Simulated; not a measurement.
# W2K2, r2SCAN: a self-consistent calculation at fixed positions

Program: an electronic-structure code (development build), plane waves with its own PAW datasets. The cell is a known structure type with other elements put in, then strained and with its atoms displaced. It was generated, and needn't be a real material.

## Input

Lengths are in Å, energies in eV and positions fractional. Keys for the starting density, mixing and convergence are left out.

```yaml
crystal:
  lattice:
    - [5.71859, -0.122483, 0.000966]
    - [-0.148131, 6.796625, 0.069525]
    - [0.035644, 0.059692, 6.010183]
  atoms:
    - { symbol: W, position: [0.013748, 0.182015, 0.252877] }
    - { symbol: W, position: [0.985521, 0.803207, 0.752161] }
    - { symbol: K, position: [0.513788, 0.675346, 0.223133] }
    - { symbol: K, position: [0.48902, 0.324612, 0.747234] }
kpoints:
  mp_grid: { grid: [3, 3, 3], shift: [0.0, 0.0, 0.0] }
magnetization:
  spin_polarized: false
scf:
  occupations: { method: cold, width: 0.1384 }
  lower_state_search: "off"
hamiltonian:
  pseudopotentials: { kind: paw }
  xc: r2scan
basis:
  ecutwfc: 500
```

## Result

- Free energy: -23861.9597 eV per cell, -5965.4899 eV per atom (its zero depends on the PAW datasets)
- Energy extrapolated to zero smearing: -23861.9774 eV per cell
- Valence electrons: 46
- k-points at the start of the run: 14
- Spin: not polarised

Electrons near each atom are the smooth valence density's integral over a sphere (radii in Å: W 1.40, K 1.40). The spheres may overlap, only waves up to 11 Å⁻¹ are summed, and the values aren't ionic charges.

| Atom | Electrons |
|---|---|
| W 1 | 11.80 |
| W 2 | 11.81 |
| K 3 | 7.79 |
| K 4 | 7.79 |

Long-wave Fourier components of the smooth valence density, as its integral over the cell times exp(-iG·r), in electrons:

| h k l | d, Å | Re | Im |
|---|---|---|---|
| 0 1 0 | 6.791 | 2.21 | 0.43 |
| 0 0 1 | 6.009 | 1.06 | 0.10 |
| 1 0 0 | 5.714 | 8.46 | 0.18 |
| 0 1 1 | 4.546 | -7.82 | 0.51 |
| 1 -1 0 | 4.469 | 16.0 | -0.47 |
| 0 1 -1 | 4.456 | 6.73 | 2.35 |
| 1 1 0 | 4.282 | 10.6 | 0.24 |
| 1 0 1 | 4.155 | -1.71 | 0.03 |
| 1 0 -1 | 4.127 | -0.27 | 0.23 |
| 1 -1 -1 | 3.600 | -24.7 | 1.42 |
| 1 -1 1 | 3.572 | 25.4 | -0.01 |
| 1 1 1 | 3.517 | -26.3 | -1.45 |
| 1 1 -1 | 3.458 | 26.5 | -0.12 |
| 0 2 0 | 3.395 | -18.4 | -1.11 |

This state isn't known to be the ground state.
